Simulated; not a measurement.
# Ag4O4Rb4, PBE: a self-consistent calculation at fixed positions

Program: an electronic-structure code (development build), plane waves with its own PAW datasets. The cell is strained, with displaced atoms. It was generated, and needn't be a real material.

## Input

Lengths are in Å, energies in eV and positions fractional. Keys for the starting density, mixing and convergence are left out.

```yaml
crystal:
  lattice:
    - [-0.14432, 0.024443, 5.606976]
    - [4.829587, -5.467635, 2.654295]
    - [4.827452, 5.32118, -2.909464]
  atoms:
    - { symbol: Ag, position: [0.147319, 0.022959, 0.287238] }
    - { symbol: Ag, position: [0.153897, 0.701646, 0.006695] }
    - { symbol: Ag, position: [0.837122, 0.995375, 0.688051] }
    - { symbol: Ag, position: [0.853601, 0.285904, 0.989516] }
    - { symbol: O, position: [0.999227, 0.288541, 0.295679] }
    - { symbol: O, position: [0.301372, 0.693205, 0.285902] }
    - { symbol: O, position: [0.999186, 0.714246, 0.699401] }
    - { symbol: O, position: [0.722581, 0.286169, 0.732665] }
    - { symbol: Rb, position: [0.186709, 0.313535, 0.688802] }
    - { symbol: Rb, position: [0.488059, 0.315801, 0.301851] }
    - { symbol: Rb, position: [0.804477, 0.689563, 0.298364] }
    - { symbol: Rb, position: [0.510259, 0.667731, 0.683938] }
kpoints:
  mp_grid: { grid: [4, 3, 3], shift: [0.5, 0.5, 0.5] }
magnetization:
  spin_polarized: false
scf:
  occupations: { method: fermi_dirac }
  lower_state_search: "off"
hamiltonian:
  pseudopotentials: { kind: paw }
  xc: pbe
basis:
  ecutwfc: 420
```

## Result

- Free energy: -45699.4883 eV per cell, -3808.2907 eV per atom (its zero depends on the PAW datasets)
- Energy extrapolated to zero smearing: -45699.4881 eV per cell
- Valence electrons: 136
- k-points at the start of the run: 18
- Spin: not polarised

Electrons near each atom are the smooth valence density's integral over a sphere (radii in Å: Ag 1.40, O 0.95, Rb 1.40). The spheres may overlap, only waves up to 11 Å⁻¹ are summed, and the values aren't ionic charges.

| Atom | Electrons |
|---|---|
| Ag 1 | 18.14 |
| Ag 2 | 18.15 |
| Ag 3 | 18.11 |
| Ag 4 | 18.43 |
| O 5 | 5.60 |
| O 6 | 5.54 |
| O 7 | 5.54 |
| O 8 | 5.67 |
| Rb 9 | 7.50 |
| Rb 10 | 7.50 |
| Rb 11 | 7.50 |
| Rb 12 | 7.49 |

Long-wave Fourier components of the smooth valence density, as the integral over the cell of the density times exp(-iG·r), in electrons:

| h k l | d, Å | Re | Im |
|---|---|---|---|
| 0 1 0 | 7.300 | 6.96 | -2.80 |
| 0 0 1 | 7.097 | 8.15 | -0.83 |
| 0 1 -1 | 5.405 | -13.0 | -0.24 |
| 1 0 0 | 4.988 | 37.4 | 0.73 |
| 1 1 -1 | 4.958 | 41.3 | -2.39 |
| 1 0 -1 | 4.957 | 40.6 | -1.53 |
| 0 1 1 | 4.822 | -13.4 | -1.02 |
| 1 1 0 | 4.738 | 36.2 | 0.14 |
| 1 -1 0 | 3.692 | -6.74 | 4.80 |
| 0 2 0 | 3.650 | -27.5 | -6.60 |
| 1 1 -2 | 3.615 | -11.6 | 2.60 |
| 1 2 -1 | 3.577 | -3.68 | -4.99 |
| 1 -1 -1 | 3.575 | -12.1 | 2.05 |
| 1 0 1 | 3.549 | -12.8 | -1.76 |

This state isn't known to be the ground state.
